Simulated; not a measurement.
# Cu2Se2, r2SCAN: a self-consistent calculation at fixed positions

Program: an electronic-structure code (development build), plane waves with its own PAW datasets. The cell is a known structure type with other elements put in, at an estimated volume. It was generated, and needn't be a real material.

## Input

Lengths are in Å, energies in eV and positions fractional. Keys for the starting density, mixing and convergence are left out.

```yaml
crystal:
  lattice:
    - [5.27813872, 2.63906936, 2.63906936]
    - [2.63906936, 5.27813872, 2.63906936]
    - [2.63906936, 2.63906936, 5.27813872]
  atoms:
    - { symbol: Cu, position: [0.0, 0.0, 0.0], spin: 1.0 }
    - { symbol: Cu, position: [0.5, 0.5, 0.5], spin: 1.0 }
    - { symbol: Se, position: [0.25, 0.25, 0.25] }
    - { symbol: Se, position: [0.75, 0.75, 0.75] }
kpoints:
  mp_grid: { grid: [6, 6, 6], shift: [0.0, 0.0, 0.0] }
magnetization:
  spin_polarized: true
scf:
  occupations: { method: fermi_dirac }
hamiltonian:
  pseudopotentials: { kind: paw }
  xc: r2scan
basis:
  ecutwfc: 500
```

## Result

- Free energy: -24219.0365 eV per cell, -6054.7591 eV per atom (its zero depends on the PAW datasets)
- Energy extrapolated to zero smearing: -24218.9906 eV per cell
- Valence electrons: 70
- k-points at the start of the run: 32
- Spin: collinear, with every site's spin moment under 0.01 μB

Electrons near each atom are the smooth valence density's integral over a sphere (radii in Å: Cu 1.40, Se 1.40). The spheres may overlap, only waves up to 11 Å⁻¹ are summed, and the values aren't ionic charges.

| Atom | Electrons |
|---|---|
| Cu 1 | 18.40 |
| Cu 2 | 18.40 |
| Se 3 | 15.06 |
| Se 4 | 15.06 |

Long-wave Fourier components of the smooth valence density, as the integral over the cell of the density times exp(-iG·r), in electrons:

| h k l | d, Å | Re | Im |
|---|---|---|---|
| 0 1 1 | 3.047 | 7.32 | 0.00 |
| 1 0 1 | 3.047 | 7.32 | 0.00 |
| 1 1 0 | 3.047 | 7.32 | 0.00 |
| 2 2 2 | 3.047 | 7.31 | 0.00 |
| 1 1 2 | 2.639 | 47.1 | 0.00 |
| 1 2 1 | 2.639 | 47.1 | 0.00 |
| 2 1 1 | 2.639 | 47.1 | 0.00 |
| 0 1 -1 | 1.866 | 36.0 | 0.00 |
| 1 0 -1 | 1.866 | 36.0 | 0.00 |
| 1 -1 0 | 1.866 | 36.0 | 0.00 |
| 2 3 3 | 1.866 | 36.0 | 0.00 |
| 3 2 3 | 1.866 | 36.0 | 0.00 |
| 3 3 2 | 1.866 | 36.0 | 0.00 |
| 0 0 2 | 1.591 | 6.49 | 0.00 |

This state isn't known to be the ground state.
